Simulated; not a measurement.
# CaPd3Si, revPBE: a self-consistent calculation at fixed positions

Program: an electronic-structure code (development build), plane waves with its own PAW datasets. The cell is a known structure type with other elements put in, at an estimated volume. It was generated, and needn't be a real material.

## Input

Lengths are in Å, energies in eV and positions fractional. Keys for the starting density, mixing and convergence are left out.

```yaml
crystal:
  lattice:
    - [3.972969, 0.0, 0.0]
    - [0.0, 3.972969, 0.0]
    - [0.0, 0.0, 3.972969]
  atoms:
    - { symbol: Ca, position: [0.5, 0.5, 0.5] }
    - { symbol: Pd, position: [0.5, 0.0, 0.0], spin: 1.0 }
    - { symbol: Pd, position: [0.0, 0.5, 0.0], spin: 1.0 }
    - { symbol: Pd, position: [0.0, 0.0, 0.5], spin: 1.0 }
    - { symbol: Si, position: [0.0, 0.0, 0.0] }
kpoints:
  mp_grid: { grid: [5, 5, 5], shift: [0.5, 0.5, 0.5] }
magnetization:
  spin_polarized: true
scf:
  occupations: { method: gaussian, width: 0.1451 }
hamiltonian:
  pseudopotentials: { kind: paw }
  xc: revpbe
basis:
  ecutwfc: 420
```

## Result

- Free energy: -23386.7780 eV per cell, -4677.3556 eV per atom (its zero depends on the PAW datasets)
- Energy extrapolated to zero smearing: -23386.7648 eV per cell
- Valence electrons: 68
- k-points at the start of the run: 10
- Spin: collinear, with every site's spin moment under 0.01 μB

Electrons near each atom are the smooth valence density's integral over a sphere (radii in Å: Ca 1.40, Pd 1.40, Si 1.40). The spheres may overlap, only waves up to 11 Å⁻¹ are summed, and the values aren't ionic charges.

| Atom | Electrons |
|---|---|
| Ca 1 | 8.93 |
| Pd 2 | 18.31 |
| Pd 3 | 18.31 |
| Pd 4 | 18.31 |
| Si 5 | 8.29 |

Long-wave Fourier components of the smooth valence density, as its integral over the cell times exp(-iG·r), in electrons:

| h k l | d, Å | Re | Im |
|---|---|---|---|
| 0 0 1 | 3.973 | 8.95 | 0.00 |
| 0 1 0 | 3.973 | 8.95 | 0.00 |
| 1 0 0 | 3.973 | 8.95 | 0.00 |
| 0 1 1 | 2.809 | -4.78 | 0.00 |
| 0 1 -1 | 2.809 | -4.78 | 0.00 |
| 1 0 1 | 2.809 | -4.78 | 0.00 |
| 1 0 -1 | 2.809 | -4.78 | 0.00 |
| 1 1 0 | 2.809 | -4.78 | 0.00 |
| 1 -1 0 | 2.809 | -4.78 | 0.00 |
| 1 1 1 | 2.294 | -30.7 | 0.00 |
| 1 1 -1 | 2.294 | -30.7 | 0.00 |
| 1 -1 1 | 2.294 | -30.7 | 0.00 |
| 1 -1 -1 | 2.294 | -30.7 | 0.00 |
| 0 0 2 | 1.986 | 25.5 | 0.00 |

This state isn't known to be the ground state.
